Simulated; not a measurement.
# NBrH4, r2SCAN: a self-consistent calculation at fixed positions

Program: an electronic-structure code (development build), plane waves with its own PAW datasets. The cell matches entry 1008127 of the Crystallography Open Database, at 1.011 times its volume per atom.

## Input

Lengths are in Å, energies in eV and positions fractional. Keys for the starting density, mixing and convergence are left out.

```yaml
crystal:
  lattice:
    - [4.014468, 0.0, 0.0]
    - [0.0, 4.014468, 0.0]
    - [0.0, 0.0, 4.014468]
  atoms:
    - { symbol: "N", position: [0.0, 0.0, 0.0] }
    - { symbol: Br, position: [0.5, 0.5, 0.5] }
    - { symbol: H, position: [0.148, 0.148, 0.148] }
    - { symbol: H, position: [0.148, 0.852, 0.852] }
    - { symbol: H, position: [0.852, 0.852, 0.148] }
    - { symbol: H, position: [0.852, 0.148, 0.852] }
kpoints:
  mp_grid: { grid: [5, 5, 5], shift: [0.0, 0.0, 0.0] }
magnetization:
  spin_polarized: false
scf:
  occupations: { method: fermi_dirac }
  lower_state_search: "off"
hamiltonian:
  pseudopotentials: { kind: paw }
  xc: r2scan
basis:
  ecutwfc: 500
```

## Result

- Free energy: -3244.9141 eV per cell, -540.8190 eV per atom (its zero depends on the PAW datasets)
- Energy extrapolated to zero smearing: -3244.9141 eV per cell
- Valence electrons: 16
- k-points at the start of the run: 10
- Spin: not polarised

Electrons near each atom are the smooth valence density's integral over a sphere (radii in Å: N 1.02, Br 1.40, H 0.66). The spheres may overlap, only waves up to 11 Å⁻¹ are summed, and the values aren't ionic charges.

| Atom | Electrons |
|---|---|
| N 1 | 5.67 |
| Br 2 | 6.13 |
| H 3 | 0.92 |
| H 4 | 0.92 |
| H 5 | 0.92 |
| H 6 | 0.92 |

Long-wave Fourier components of the smooth valence density, as its integral over the cell times exp(-iG·r), in electrons:

| h k l | d, Å | Re | Im |
|---|---|---|---|
| 0 0 1 | 4.014 | 1.23 | 0.00 |
| 0 1 0 | 4.014 | 1.23 | 0.00 |
| 1 0 0 | 4.014 | 1.23 | 0.00 |
| 0 1 1 | 2.839 | 6.66 | 0.00 |
| 0 1 -1 | 2.839 | 6.66 | 0.00 |
| 1 0 1 | 2.839 | 6.66 | 0.00 |
| 1 0 -1 | 2.839 | 6.66 | 0.00 |
| 1 1 0 | 2.839 | 6.66 | 0.00 |
| 1 -1 0 | 2.839 | 6.66 | 0.00 |
| 1 1 1 | 2.318 | 1.66 | 0.83 |
| 1 1 -1 | 2.318 | 1.66 | -0.83 |
| 1 -1 1 | 2.318 | 1.66 | -0.83 |
| 1 -1 -1 | 2.318 | 1.66 | 0.83 |
| 0 0 2 | 2.007 | 2.62 | 0.00 |

This state isn't known to be the ground state.
